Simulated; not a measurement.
# B2F6V2, r2SCAN: a self-consistent calculation at fixed positions

Program: an electronic-structure code (development build), plane waves with its own PAW datasets. The cell is a known structure type with other elements put in, then strained and with its atoms displaced. It was generated, and needn't be a real material.

## Input

Lengths are in Å, energies in eV and positions fractional. Keys for the starting density, mixing and convergence are left out.

```yaml
crystal:
  lattice:
    - [2.50425, 4.26385, 0.056704]
    - [-2.443389, 4.228711, -0.002091]
    - [0.041084, -2.797942, 5.022118]
  atoms:
    - { symbol: B, position: [0.242613, 0.228555, 0.764223] }
    - { symbol: B, position: [0.785779, 0.745896, 0.267728] }
    - { symbol: F, position: [0.944802, 0.239935, 0.735151] }
    - { symbol: F, position: [0.525904, 0.953274, 0.755354] }
    - { symbol: F, position: [0.2651, 0.541115, 0.766514] }
    - { symbol: F, position: [0.040183, 0.742521, 0.243926] }
    - { symbol: F, position: [0.449744, 0.049521, 0.233337] }
    - { symbol: F, position: [0.731868, 0.445586, 0.22655] }
    - { symbol: V, position: [0.982955, 0.034283, 0.010386], spin: 2.0 }
    - { symbol: V, position: [0.561997, 0.470411, 0.522634], spin: 2.0 }
kpoints:
  mp_grid: { grid: [4, 5, 4], shift: [0.0, 0.5, 0.0] }
magnetization:
  spin_polarized: true
  magnetic_field: 9.18
scf:
  occupations: { method: cold, width: 0.2971 }
hamiltonian:
  pseudopotentials: { kind: paw }
  xc: r2scan
basis:
  ecutwfc: 500
```

## Result

- Free energy: -10999.7227 eV per cell, -1099.9723 eV per atom (its zero depends on the PAW datasets)
- Energy extrapolated to zero smearing: -10999.7137 eV per cell
- Valence electrons: 74
- k-points at the start of the run: 42
- Spin: collinear
- Total spin moment of the cell: about 7.9 μB

Electrons near each atom are the smooth valence density's integral over a sphere (radii in Å: B 1.15, F 0.96, V 1.40). The spheres may overlap, only waves up to 11 Å⁻¹ are summed, and the values aren't ionic charges. The spin moments are the program's own, from other spheres that don't overlap.

| Atom | Electrons | Spin moment, μB |
|---|---|---|
| B 1 | 4.70 | 0.22 |
| B 2 | 4.50 | -0.08 |
| F 3 | 6.95 | 0.08 |
| F 4 | 6.89 | 0.07 |
| F 5 | 6.78 | 0.07 |
| F 6 | 6.91 | 0.01 |
| F 7 | 6.79 | 0.01 |
| F 8 | 6.86 | 0.01 |
| V 9 | 12.25 | 2.38 |
| V 10 | 12.34 | 2.30 |

Long-wave Fourier components of the smooth valence density, as its integral over the cell times exp(-iG·r), in electrons:

| h k l | d, Å | Re | Im |
|---|---|---|---|
| 0 0 1 | 5.039 | 2.08 | 0.92 |
| 1 0 0 | 4.166 | -0.29 | 4.42 |
| 0 1 0 | 4.075 | 0.28 | -4.61 |
| 1 1 -1 | 4.074 | -2.04 | -0.02 |
| 0 1 -1 | 3.726 | 9.93 | 1.01 |
| 1 1 0 | 3.722 | 12.1 | -2.99 |
| 1 0 -1 | 3.695 | 8.79 | -0.78 |
| 1 0 1 | 2.878 | 21.0 | -4.85 |
| 1 1 -2 | 2.805 | 24.0 | 1.41 |
| 0 1 1 | 2.804 | 21.3 | -1.30 |
| 0 0 2 | 2.519 | -15.3 | -5.02 |
| 0 1 -2 | 2.480 | 2.18 | -3.34 |
| 1 1 1 | 2.478 | 1.34 | 2.06 |
| 1 -1 0 | 2.473 | 2.06 | -2.52 |

This state isn't known to be the ground state.
